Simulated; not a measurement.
# Ni2SrBi2, r2SCAN with spin-orbit coupling: a self-consistent calculation at fixed positions

Program: an electronic-structure code (development build), plane waves with its own PAW datasets. The cell is a known structure type with other elements put in, then strained and with its atoms displaced. It was generated, and needn't be a real material.

## Input

Lengths are in Å, energies in eV and positions fractional. Keys for the starting density, mixing and convergence are left out.

```yaml
crystal:
  lattice:
    - [0.012827, 4.554302, 0.046512]
    - [4.543308, 0.012827, 0.030633]
    - [2.241062, 2.227377, -5.453913]
  atoms:
    - { symbol: Ni, position: [0.812233, 0.150435, 0.592919] }
    - { symbol: Ni, position: [0.304044, 0.765542, 0.484735] }
    - { symbol: Sr, position: [0.045291, 0.005386, 0.926718] }
    - { symbol: Bi, position: [0.353992, 0.417595, 0.27713] }
    - { symbol: Bi, position: [0.592986, 0.576186, 0.825155] }
kpoints:
  mp_grid: { grid: [4, 4, 4], shift: [0.0, 0.0, 0.0] }
magnetization:
  noncollinear: true
  spin_orbit: true
scf:
  occupations: { method: fermi_dirac }
hamiltonian:
  pseudopotentials: { kind: paw_fr }
  xc: r2scan
basis:
  ecutwfc: 500
```

## Result

- Free energy: -39991.2902 eV per cell, -7998.2580 eV per atom (its zero depends on the PAW datasets)
- Energy extrapolated to zero smearing: -39991.2455 eV per cell
- Valence electrons: 76
- k-points at the start of the run: 36
- Spin: spinor wavefunctions, with every site's spin moment under 0.01 μB

Electrons near each atom are the smooth valence density's integral over a sphere (radii in Å: Ni 1.38, Sr 1.40, Bi 1.40). The spheres may overlap, only waves up to 11 Å⁻¹ are summed, and the values aren't ionic charges.

| Atom | Electrons |
|---|---|
| Ni 1 | 17.62 |
| Ni 2 | 17.55 |
| Sr 3 | 8.19 |
| Bi 4 | 13.27 |
| Bi 5 | 13.27 |

Long-wave Fourier components of the smooth valence density, as its integral over the cell times exp(-iG·r), in electrons:

| h k l | d, Å | Re | Im |
|---|---|---|---|
| 0 0 1 | 5.491 | -20.0 | 9.75 |
| 1 0 0 | 4.237 | -8.41 | -4.63 |
| 0 1 0 | 4.218 | -1.53 | 2.31 |
| 0 1 1 | 4.178 | -7.01 | 6.39 |
| 1 0 1 | 4.176 | -19.2 | 10.0 |
| 1 1 1 | 3.225 | -5.02 | 8.05 |
| 1 -1 0 | 3.207 | -0.01 | 16.6 |
| 1 0 -1 | 2.882 | 19.0 | -0.02 |
| 0 1 -1 | 2.869 | -6.48 | -8.82 |
| 0 1 2 | 2.832 | 2.93 | -0.84 |
| 1 0 2 | 2.825 | 21.2 | -13.9 |
| 1 1 0 | 2.810 | 33.5 | -2.97 |
| 1 -1 -1 | 2.776 | 26.2 | -13.3 |
| 1 -1 1 | 2.764 | 22.1 | -15.2 |

This state isn't known to be the ground state.
